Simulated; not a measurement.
# Cs2PdCl4, PBE: a self-consistent calculation at fixed positions

Program: an electronic-structure code (development build), plane waves with its own PAW datasets. The cell is strained, with displaced atoms. It was generated, and needn't be a real material.

## Input

Lengths are in Å, energies in eV and positions fractional. Keys for the starting density, mixing and convergence are left out.

```yaml
crystal:
  lattice:
    - [7.62924, 0.045421, 0.00967]
    - [0.045421, 7.474374, -0.041869]
    - [0.006102, -0.026418, 4.753624]
  atoms:
    - { symbol: Cs, position: [0.014488, 0.485422, 0.494193] }
    - { symbol: Cs, position: [0.522587, 0.955712, 0.526303] }
    - { symbol: Pd, position: [0.976108, 0.028789, 0.98763] }
    - { symbol: Cl, position: [0.22914, 0.22533, 0.972768] }
    - { symbol: Cl, position: [0.762395, 0.223275, 0.973479] }
    - { symbol: Cl, position: [0.744526, 0.787028, 0.009483] }
    - { symbol: Cl, position: [0.238013, 0.749435, 0.037101] }
kpoints:
  mp_grid: { grid: [3, 3, 4], shift: [0.0, 0.5, 0.5] }
magnetization:
  spin_polarized: false
scf:
  occupations: { method: fermi_dirac, width: 0.0129 }
  lower_state_search: "off"
hamiltonian:
  pseudopotentials: { kind: paw }
  xc: pbe
basis:
  ecutwfc: 420
```

## Result

- Free energy: -22641.2531 eV per cell, -3234.4647 eV per atom (its zero depends on the PAW datasets)
- Energy extrapolated to zero smearing: -22641.2531 eV per cell
- Valence electrons: 64
- k-points at the start of the run: 18
- Spin: not polarised

Electrons near each atom are the smooth valence density's integral over a sphere (radii in Å: Cs 1.40, Pd 1.40, Cl 1.28). The spheres may overlap, only waves up to 11 Å⁻¹ are summed, and the values aren't ionic charges.

| Atom | Electrons |
|---|---|
| Cs 1 | 6.69 |
| Cs 2 | 6.70 |
| Pd 3 | 17.14 |
| Cl 4 | 6.17 |
| Cl 5 | 6.30 |
| Cl 6 | 6.17 |
| Cl 7 | 6.13 |

Long-wave Fourier components of the smooth valence density, as its integral over the cell times exp(-iG·r), in electrons:

| h k l | d, Å | Re | Im |
|---|---|---|---|
| 1 0 0 | 7.629 | 18.1 | 2.81 |
| 0 1 0 | 7.474 | 19.6 | -1.57 |
| 1 1 0 | 5.371 | 3.52 | -0.84 |
| 1 -1 0 | 5.307 | 2.92 | 11.0 |
| 0 0 1 | 4.753 | 25.1 | 2.09 |
| 1 0 1 | 4.039 | 13.6 | 2.17 |
| 0 1 -1 | 4.031 | 13.4 | -5.43 |
| 1 0 -1 | 4.029 | 15.8 | 1.73 |
| 0 1 1 | 3.991 | 19.2 | -1.08 |
| 2 0 0 | 3.814 | 3.22 | 0.49 |
| 0 2 0 | 3.737 | 3.17 | -2.56 |
| 1 1 -1 | 3.571 | 20.6 | 0.76 |
| 1 -1 1 | 3.558 | 19.1 | 4.96 |
| 1 1 1 | 3.549 | 21.3 | 0.25 |

This state isn't known to be the ground state.
